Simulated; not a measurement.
# Ir2Zr3Sn3Pt, a composed functional: a self-consistent calculation at fixed positions

Program: an electronic-structure code (development build), plane waves with its own PAW datasets. The cell is a crystal's, with a point defect. It was generated, and needn't be a real material.

## Input

Lengths are in Å, energies in eV and positions fractional. Keys for the starting density, mixing and convergence are left out.

```yaml
crystal:
  lattice:
    - [7.237824, 4.7e-05, -0.032365]
    - [-3.618871, 6.282602, -0.015011]
    - [-0.016187, -0.018015, 3.589185]
  atoms:
    - { symbol: Ir, position: [0.008, 0.009037, 0.514788] }
    - { symbol: Zr, position: [0.589155, 0.009619, 0.477366] }
    - { symbol: Zr, position: [0.372718, 0.384878, 0.460539] }
    - { symbol: Zr, position: [0.008835, 0.609508, 0.508502] }
    - { symbol: Sn, position: [0.246255, 0.987935, 0.989009] }
    - { symbol: Sn, position: [0.725635, 0.73617, 0.989298] }
    - { symbol: Sn, position: [0.019321, 0.278822, 0.998425] }
    - { symbol: Ir, position: [0.327746, 0.678211, 0.020261] }
    - { symbol: Pt, position: [0.688098, 0.340789, 0.963044] }
kpoints:
  mp_grid: { grid: [3, 3, 5], shift: [0.5, 0.0, 0.5] }
magnetization:
  spin_polarized: false
scf:
  occupations: { method: gaussian, width: 0.0209 }
  lower_state_search: "off"
hamiltonian:
  pseudopotentials: { kind: paw }
  xc: { exchange: { pbe: 0.75, b88: 0.25 }, correlation: lyp }
basis:
  ecutwfc: 420
```

## Result

- Free energy: -67018.6599 eV per cell, -7446.5178 eV per atom (its zero depends on the PAW datasets)
- Energy extrapolated to zero smearing: -67018.6594 eV per cell
- Valence electrons: 130
- k-points at the start of the run: 23
- Spin: not polarised

Electrons near each atom are the smooth valence density's integral over a sphere (radii in Å: Ir 1.40, Zr 1.40, Sn 1.40, Pt 1.40). The spheres may overlap, only waves up to 11 Å⁻¹ are summed, and the values aren't ionic charges.

| Atom | Electrons |
|---|---|
| Ir 1 | 16.48 |
| Zr 2 | 10.11 |
| Zr 3 | 10.18 |
| Zr 4 | 10.20 |
| Sn 5 | 12.81 |
| Sn 6 | 12.59 |
| Sn 7 | 12.76 |
| Ir 8 | 16.32 |
| Pt 9 | 17.25 |

Long-wave Fourier components of the smooth valence density, as its integral over the cell times exp(-iG·r), in electrons:

| h k l | d, Å | Re | Im |
|---|---|---|---|
| 0 1 0 | 6.282 | 3.39 | -0.62 |
| 1 -1 0 | 6.272 | 0.85 | -0.45 |
| 1 0 0 | 6.271 | 6.87 | -3.24 |
| 1 -2 0 | 3.625 | 15.0 | -4.32 |
| 1 1 0 | 3.625 | 14.1 | -8.38 |
| 2 -1 0 | 3.619 | 17.8 | 1.51 |
| 0 0 1 | 3.589 | 19.2 | 1.48 |
| 0 2 0 | 3.141 | -0.67 | 3.10 |
| 2 -2 0 | 3.136 | 6.42 | 3.54 |
| 2 0 0 | 3.136 | -3.25 | -5.43 |
| 1 0 -1 | 3.132 | -4.76 | -0.93 |
| 0 1 -1 | 3.130 | -13.1 | 1.11 |
| 1 -1 -1 | 3.119 | -15.3 | 0.36 |
| 1 -1 1 | 3.111 | -6.51 | -0.10 |

This state isn't known to be the ground state.
